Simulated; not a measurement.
# Sn2Bi2Fe4, PBE: a self-consistent calculation at fixed positions

Program: an electronic-structure code (development build), plane waves with its own PAW datasets. The cell is disordered. It was generated, and needn't be a real material.

## Input

Lengths are in Å, energies in eV and positions fractional. Keys for the starting density, mixing and convergence are left out.

```yaml
crystal:
  lattice:
    - [5.200588, -0.857114, -0.714843]
    - [0.451957, 5.352746, 0.062698]
    - [0.316752, 0.751705, 5.238548]
  atoms:
    - { symbol: Sn, position: [0.597909, 0.072587, 0.776704] }
    - { symbol: Sn, position: [0.208666, 0.325536, 0.515239] }
    - { symbol: Bi, position: [0.245289, 0.941466, 0.232593] }
    - { symbol: Bi, position: [0.74124, 0.193239, 0.281045] }
    - { symbol: Fe, position: [0.600012, 0.662311, 0.553923] }
    - { symbol: Fe, position: [0.792045, 0.697823, 0.112478] }
    - { symbol: Fe, position: [0.05218, 0.860542, 0.71778] }
    - { symbol: Fe, position: [0.323662, 0.527113, 0.014555] }
kpoints:
  mp_grid: { grid: [4, 4, 4], shift: [0.0, 0.0, 0.5] }
magnetization:
  spin_polarized: false
scf:
  occupations: { method: fermi_dirac }
  lower_state_search: "off"
hamiltonian:
  pseudopotentials: { kind: paw }
  xc: pbe
basis:
  ecutwfc: 420
```

## Result

- Free energy: -54754.4226 eV per cell, -6844.3028 eV per atom (its zero depends on the PAW datasets)
- Energy extrapolated to zero smearing: -54754.1264 eV per cell
- Valence electrons: 122
- k-points at the start of the run: 32
- Spin: not polarised

Electrons near each atom are the smooth valence density's integral over a sphere (radii in Å: Sn 1.40, Bi 1.40, Fe 1.40). The spheres may overlap, only waves up to 11 Å⁻¹ are summed, and the values aren't ionic charges.

| Atom | Electrons |
|---|---|
| Sn 1 | 12.47 |
| Sn 2 | 12.49 |
| Bi 3 | 13.07 |
| Bi 4 | 13.08 |
| Fe 5 | 15.49 |
| Fe 6 | 15.57 |
| Fe 7 | 15.53 |
| Fe 8 | 15.39 |

Long-wave Fourier components of the smooth valence density, as its integral over the cell times exp(-iG·r), in electrons:

| h k l | d, Å | Re | Im |
|---|---|---|---|
| 0 1 0 | 5.293 | 3.27 | 17.0 |
| 1 0 0 | 5.282 | -7.34 | 0.33 |
| 0 0 1 | 5.216 | -1.72 | -2.83 |
| 0 1 1 | 4.033 | -10.7 | 14.9 |
| 1 0 -1 | 3.882 | -3.24 | -0.41 |
| 1 -1 0 | 3.868 | 16.0 | -0.22 |
| 1 1 0 | 3.622 | 3.22 | 8.65 |
| 1 0 1 | 3.562 | 4.34 | -1.37 |
| 0 1 -1 | 3.463 | 0.52 | 3.09 |
| 1 -1 -1 | 3.402 | -5.68 | -7.14 |
| 1 1 1 | 3.039 | -9.95 | 17.6 |
| 1 1 -1 | 2.915 | 15.7 | 14.5 |
| 1 -1 1 | 2.877 | -7.11 | 1.22 |
| 0 2 0 | 2.647 | -4.97 | -8.77 |

This state isn't known to be the ground state.
